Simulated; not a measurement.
# O3BaZrVF3K, r2SCAN: a self-consistent calculation at fixed positions

Program: an electronic-structure code (development build), plane waves with its own PAW datasets. The cell is a stack of two films. It was generated, and needn't be a real material.

## Input

Lengths are in Å, energies in eV and positions fractional. Keys for the starting density, mixing and convergence are left out.

```yaml
crystal:
  lattice:
    - [4.277675, -0.055644, -0.003021]
    - [-0.055644, 4.282065, -0.043448]
    - [-0.006667, -0.0959, 9.354876]
  atoms:
    - { symbol: O, position: [0.068054, 0.615256, 0.100371] }
    - { symbol: O, position: [0.051706, 0.163354, 0.346737] }
    - { symbol: O, position: [0.541252, 0.103682, 0.117877] }
    - { symbol: Ba, position: [0.523944, 0.606808, 0.341582] }
    - { symbol: Zr, position: [0.067753, 0.175561, 0.104004] }
    - { symbol: V, position: [0.387631, 0.665169, 0.852254] }
    - { symbol: F, position: [0.925355, 0.644297, 0.81997] }
    - { symbol: F, position: [0.471389, 0.167342, 0.84631] }
    - { symbol: F, position: [0.467827, 0.623927, 0.62649] }
    - { symbol: K, position: [0.893544, 0.114017, 0.633438] }
kpoints:
  mp_grid: { grid: [4, 4, 2], shift: [0.5, 0.0, 0.5] }
magnetization:
  spin_polarized: true
scf:
  occupations: { method: gaussian, width: 0.045 }
hamiltonian:
  pseudopotentials: { kind: paw }
  xc: r2scan
basis:
  ecutwfc: 500
```

## Result

- Free energy: -18766.9445 eV per cell, -1876.6945 eV per atom (its zero depends on the PAW datasets)
- Energy extrapolated to zero smearing: -18766.9445 eV per cell
- Valence electrons: 83
- k-points at the start of the run: 16
- Spin: collinear
- Total spin moment of the cell: about 3.0 μB

Electrons near each atom are the smooth valence density's integral over a sphere (radii in Å: O 0.95, Ba 1.40, Zr 1.40, V 1.40, F 0.96, K 1.40). The spheres may overlap, only waves up to 11 Å⁻¹ are summed, and the values aren't ionic charges. The spin moments are the program's own, from other spheres that don't overlap.

| Atom | Electrons | Spin moment, μB |
|---|---|---|
| O 1 | 5.74 | 0.00 |
| O 2 | 5.58 | 0.00 |
| O 3 | 5.68 | 0.00 |
| Ba 4 | 7.32 | 0.00 |
| Zr 5 | 10.23 | 0.01 |
| V 6 | 11.88 | 2.19 |
| F 7 | 6.75 | 0.03 |
| F 8 | 6.73 | 0.02 |
| F 9 | 6.72 | 0.01 |
| K 10 | 7.84 | 0.00 |

Long-wave Fourier components of the smooth valence density, as its integral over the cell times exp(-iG·r), in electrons:

| h k l | d, Å | Re | Im |
|---|---|---|---|
| 0 0 1 | 9.353 | 13.4 | 6.42 |
| 0 0 2 | 4.677 | -10.4 | -0.40 |
| 0 1 0 | 4.280 | -3.27 | 0.37 |
| 1 0 0 | 4.277 | -2.88 | -7.07 |
| 0 1 -1 | 3.923 | 12.3 | 5.80 |
| 1 0 -1 | 3.892 | 2.28 | 2.57 |
| 1 0 1 | 3.887 | -0.83 | -17.5 |
| 0 1 1 | 3.862 | -11.7 | -6.25 |
| 0 1 -2 | 3.190 | 11.4 | 4.49 |
| 1 0 -2 | 3.159 | -1.74 | 9.35 |
| 1 0 2 | 3.153 | 6.74 | -11.1 |
| 0 1 2 | 3.126 | -6.47 | -10.6 |
| 0 0 3 | 3.118 | -9.03 | -5.82 |
| 1 -1 0 | 3.066 | 2.17 | 12.7 |

This state isn't known to be the ground state.
